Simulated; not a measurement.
# SnAs, r2SCAN: a self-consistent calculation at fixed positions

Program: an electronic-structure code (development build), plane waves with its own PAW datasets. The cell is a known structure type with other elements put in, at an estimated volume. It was generated, and needn't be a real material.

## Input

Lengths are in Å, energies in eV and positions fractional. Keys for the starting density, mixing and convergence are left out.

```yaml
crystal:
  lattice:
    - [0.0, 3.114551, 3.114551]
    - [3.114551, 0.0, 3.114551]
    - [3.114551, 3.114551, 0.0]
  atoms:
    - { symbol: Sn, position: [0.0, 0.0, 0.0] }
    - { symbol: As, position: [0.25, 0.25, 0.25] }
kpoints:
  mp_grid: { grid: [5, 5, 5], shift: [0.0, 0.0, 0.0] }
magnetization:
  spin_polarized: false
scf:
  occupations: { method: fermi_dirac, width: 0.1214 }
  lower_state_search: "off"
hamiltonian:
  pseudopotentials: { kind: paw }
  xc: r2scan
basis:
  ecutwfc: 500
```

## Result

- Free energy: -10902.9144 eV per cell, -5451.4572 eV per atom (its zero depends on the PAW datasets)
- Energy extrapolated to zero smearing: -10902.8608 eV per cell
- Valence electrons: 29
- k-points at the start of the run: 10
- Spin: not polarised

Electrons near each atom are the smooth valence density's integral over a sphere (radii in Å: Sn 1.40, As 1.40). The spheres may overlap, only waves up to 11 Å⁻¹ are summed, and the values aren't ionic charges.

| Atom | Electrons |
|---|---|
| Sn 1 | 12.21 |
| As 2 | 14.07 |

Long-wave Fourier components of the smooth valence density, as the integral over the cell of the density times exp(-iG·r), in electrons:

| h k l | d, Å | Re | Im |
|---|---|---|---|
| 0 0 1 | 3.596 | 9.31 | -11.2 |
| 0 1 0 | 3.596 | 9.31 | -11.2 |
| 1 0 0 | 3.596 | 9.31 | -11.2 |
| 1 1 1 | 3.596 | 9.31 | 11.2 |
| 0 1 1 | 3.115 | -1.91 | 0.00 |
| 1 0 1 | 3.115 | -1.91 | 0.00 |
| 1 1 0 | 3.115 | -1.91 | 0.00 |
| 0 1 -1 | 2.202 | 13.8 | 0.00 |
| 1 0 -1 | 2.202 | 13.8 | 0.00 |
| 1 1 2 | 2.202 | 13.8 | 0.00 |
| 1 -1 0 | 2.202 | 13.8 | 0.00 |
| 1 2 1 | 2.202 | 13.8 | 0.00 |
| 2 1 1 | 2.202 | 13.8 | 0.00 |
| 0 1 2 | 1.878 | 4.76 | 6.63 |

This state isn't known to be the ground state.
